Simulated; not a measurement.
# Pb3Y, r2SCAN +U: a self-consistent calculation at fixed positions

Program: an electronic-structure code (development build), plane waves with its own PAW datasets. The cell is a known structure type with other elements put in, at an estimated volume. It was generated, and needn't be a real material.

## Input

Lengths are in Å, energies in eV and positions fractional. Keys for the starting density, mixing and convergence are left out.

```yaml
crystal:
  lattice:
    - [4.839124, 0.0, 0.0]
    - [0.0, 4.839124, 0.0]
    - [0.0, 0.0, 4.839124]
  atoms:
    - { symbol: Pb, position: [0.0, 0.5, 0.5] }
    - { symbol: Pb, position: [0.5, 0.0, 0.5] }
    - { symbol: Pb, position: [0.5, 0.5, 0.0] }
    - { symbol: "Y", position: [0.0, 0.0, 0.0] }
kpoints:
  mp_grid: { grid: [4, 4, 4], shift: [0.0, 0.0, 0.0] }
magnetization:
  spin_polarized: false
scf:
  occupations: { method: methfessel_paxton, width: 0.1482 }
  lower_state_search: "off"
hamiltonian:
  pseudopotentials: { kind: paw }
  xc: r2scan
  hubbard:
    projectors: all-electron-ortho-atomic
    sites: [{ species: "Y", l: d, u_eff: 6.94 }]
basis:
  ecutwfc: 500
```

## Result

- Free energy: -39618.8415 eV per cell, -9904.7104 eV per atom (its zero depends on the PAW datasets)
- Energy extrapolated to zero smearing: -39618.8404 eV per cell
- Valence electrons: 53
- k-points at the start of the run: 10
- Spin: not polarised

Electrons near each atom are the smooth valence density's integral over a sphere (radii in Å: Pb 1.40, Y 1.40). The spheres may overlap, only waves up to 11 Å⁻¹ are summed, and the values aren't ionic charges.

| Atom | Electrons |
|---|---|
| Pb 1 | 12.14 |
| Pb 2 | 12.14 |
| Pb 3 | 12.14 |
| Y 4 | 8.49 |

Eigenvalues of the Hubbard occupation matrices (for one spin):

- Y 4 4d: 0.11 0.11 0.15 0.15 0.15

Long-wave Fourier components of the smooth valence density, as its integral over the cell times exp(-iG·r), in electrons:

| h k l | d, Å | Re | Im |
|---|---|---|---|
| 0 0 1 | 4.839 | -3.13 | 0.00 |
| 0 1 0 | 4.839 | -3.13 | 0.00 |
| 1 0 0 | 4.839 | -3.13 | 0.00 |
| 0 1 1 | 3.422 | -2.84 | 0.00 |
| 0 1 -1 | 3.422 | -2.84 | 0.00 |
| 1 0 1 | 3.422 | -2.84 | 0.00 |
| 1 0 -1 | 3.422 | -2.84 | 0.00 |
| 1 1 0 | 3.422 | -2.84 | 0.00 |
| 1 -1 0 | 3.422 | -2.84 | 0.00 |
| 1 1 1 | 2.794 | 25.4 | 0.00 |
| 1 1 -1 | 2.794 | 25.4 | 0.00 |
| 1 -1 1 | 2.794 | 25.4 | 0.00 |
| 1 -1 -1 | 2.794 | 25.4 | 0.00 |
| 0 0 2 | 2.420 | 21.1 | 0.00 |

This state isn't known to be the ground state.
